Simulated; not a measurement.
# N8, B3LYP: a self-consistent calculation at fixed positions

Program: an electronic-structure code (development build), plane waves with its own PAW datasets. The cell is strained, with displaced atoms. It was generated, and needn't be a real material.

## Input

Lengths are in Å, energies in eV and positions fractional. Keys for the starting density, mixing and convergence are left out.

```yaml
crystal:
  lattice:
    - [5.71148783, 0.00763919, -0.00623258]
    - [0.00763919, 5.73797579, 0.01584501]
    - [-0.00623258, 0.01584501, 5.73017851]
  atoms:
    - { symbol: "N", position: [0.06214756, 0.05658993, 0.06748879] }
    - { symbol: "N", position: [0.43735363, 0.92951968, 0.56216638] }
    - { symbol: "N", position: [0.56617651, 0.4588206, 0.94472315] }
    - { symbol: "N", position: [0.94346624, 0.56380428, 0.44029773] }
    - { symbol: "N", position: [0.94252009, 0.9576715, 0.94768361] }
    - { symbol: "N", position: [0.55191798, 0.05567126, 0.42481905] }
    - { symbol: "N", position: [0.42355223, 0.53764573, 0.06584429] }
    - { symbol: "N", position: [0.06586347, 0.46009207, 0.5552512] }
kpoints:
  mp_grid: { grid: [2, 2, 2], shift: [0, 0, 0] }
magnetization:
  spin_polarized: false
scf:
  occupations: { method: fermi_dirac }
hamiltonian:
  pseudopotentials: { kind: paw }
  xc: b3lyp
basis:
  ecutwfc: 420
```

## Result

The hybrid ran on the mesh above. Its free energy and density were then corrected to a 3×3×3 mesh, by adding the change that a BLYP run showed between the two meshes.

- Free energy: -3083.2842 eV per cell, -385.4105 eV per atom (its zero depends on the PAW datasets)
- Valence electrons: 40
- k-points at the start of the run: 8
- Spin: not polarised

Electrons near each atom are the smooth valence density's integral over a sphere (radii in Å: N 1.02). The spheres may overlap, only waves up to 11 Å⁻¹ are summed, and the values aren't ionic charges.

| Atom | Electrons |
|---|---|
| N 1 | 5.43 |
| N 2 | 4.99 |
| N 3 | 5.29 |
| N 4 | 5.42 |
| N 5 | 5.43 |
| N 6 | 4.99 |
| N 7 | 5.29 |
| N 8 | 5.42 |

Long-wave Fourier components of the smooth valence density, as its integral over the cell times exp(-iG·r), in electrons:

| h k l | d, Å | Re | Im |
|---|---|---|---|
| 0 1 0 | 5.738 | -0.40 | 0.53 |
| 0 0 1 | 5.730 | 0.14 | -1.10 |
| 1 0 0 | 5.712 | 0.21 | -0.89 |
| 0 1 1 | 4.066 | -0.24 | -1.57 |
| 1 1 0 | 4.053 | 0.24 | 0.35 |
| 1 0 -1 | 4.050 | 0.24 | 0.22 |
| 0 1 -1 | 4.043 | 0.84 | -0.88 |
| 1 -1 0 | 4.043 | 0.13 | 0.19 |
| 1 0 1 | 4.041 | -0.11 | 0.32 |
| 1 1 1 | 3.313 | 22.8 | -0.06 |
| 1 -1 -1 | 3.312 | 22.6 | 0.55 |
| 1 1 -1 | 3.305 | 21.4 | -0.33 |
| 1 -1 1 | 3.295 | 22.1 | 0.17 |
| 0 2 0 | 2.869 | 19.5 | -0.66 |

This state isn't known to be the ground state.
